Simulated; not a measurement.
# O5S, r2SCAN: a self-consistent calculation at fixed positions

Program: an electronic-structure code (development build), plane waves with its own PAW datasets. The system is an isolated atom, molecule or cluster in a periodic box.

## Input

Lengths are in Å, energies in eV and positions fractional. Keys for the starting density, mixing and convergence are left out.

```yaml
crystal:
  lattice:
    - [12.497648, 0.0, 0.0]
    - [0.0, 11.156067, 0.0]
    - [0.0, 0.0, 11.694858]
  atoms:
    - { symbol: O, position: [0.639316151, 0.484707306, 0.480333925] }
    - { symbol: O, position: [0.581329561, 0.577504822, 0.475510949] }
    - { symbol: S, position: [0.508332165, 0.59121958, 0.597424989] }
    - { symbol: O, position: [0.418601943, 0.480937439, 0.57120818] }
    - { symbol: O, position: [0.360683849, 0.523278025, 0.484739445], spin: -1.0 }
    - { symbol: O, position: [0.599179533, 0.40878042, 0.402575011], spin: 1.0 }
kpoints:
  mp_grid: { grid: [1, 1, 1], shift: [0.0, 0.0, 0.0] }
magnetization:
  spin_polarized: true
scf:
  occupations: { method: fermi_dirac }
hamiltonian:
  pseudopotentials: { kind: paw }
  xc: r2scan
basis:
  ecutwfc: 500
```

## Result

- Free energy: -3732.3915 eV per cell, -622.0652 eV per atom (its zero depends on the PAW datasets)
- Energy extrapolated to zero smearing: -3732.3912 eV per cell
- Valence electrons: 36
- k-points at the start of the run: 1
- Spin: collinear
- Total spin moment of the cell: about 0.0 μB

Electrons near each atom are the smooth valence density's integral over a sphere (radii in Å: O 0.95, S 1.32). The spheres may overlap, only waves up to 11 Å⁻¹ are summed, and the values aren't ionic charges. The spin moments are the program's own, from other spheres that don't overlap.

| Atom | Electrons | Spin moment, μB |
|---|---|---|
| O 1 | 6.16 | 0.19 |
| O 2 | 6.08 | 0.00 |
| S 3 | 5.94 | 0.02 |
| O 4 | 5.88 | -0.15 |
| O 5 | 5.65 | -0.46 |
| O 6 | 5.65 | 0.42 |

Long-wave Fourier components of the smooth valence density, as its integral over the cell times exp(-iG·r), in electrons:

| h k l | d, Å | Re | Im |
|---|---|---|---|
| 1 0 0 | 12.498 | -28.2 | 3.69 |
| 0 0 1 | 11.695 | -32.1 | 0.06 |
| 0 1 0 | 11.156 | -32.1 | 2.06 |
| 1 0 1 | 8.539 | 28.4 | -3.98 |
| 1 0 -1 | 8.539 | 21.4 | -2.28 |
| 1 1 0 | 8.323 | 26.1 | -4.92 |
| 1 -1 0 | 8.323 | 23.8 | -0.53 |
| 0 1 1 | 8.072 | 26.2 | -2.16 |
| 0 1 -1 | 8.072 | 31.5 | -1.92 |
| 1 1 1 | 6.781 | -23.8 | 3.99 |
| 1 1 -1 | 6.781 | -22.3 | 4.77 |
| 1 -1 1 | 6.781 | -26.7 | 2.20 |
| 1 -1 -1 | 6.781 | -15.9 | -1.72 |
| 2 0 0 | 6.249 | 10.3 | -5.70 |

This state isn't known to be the ground state.
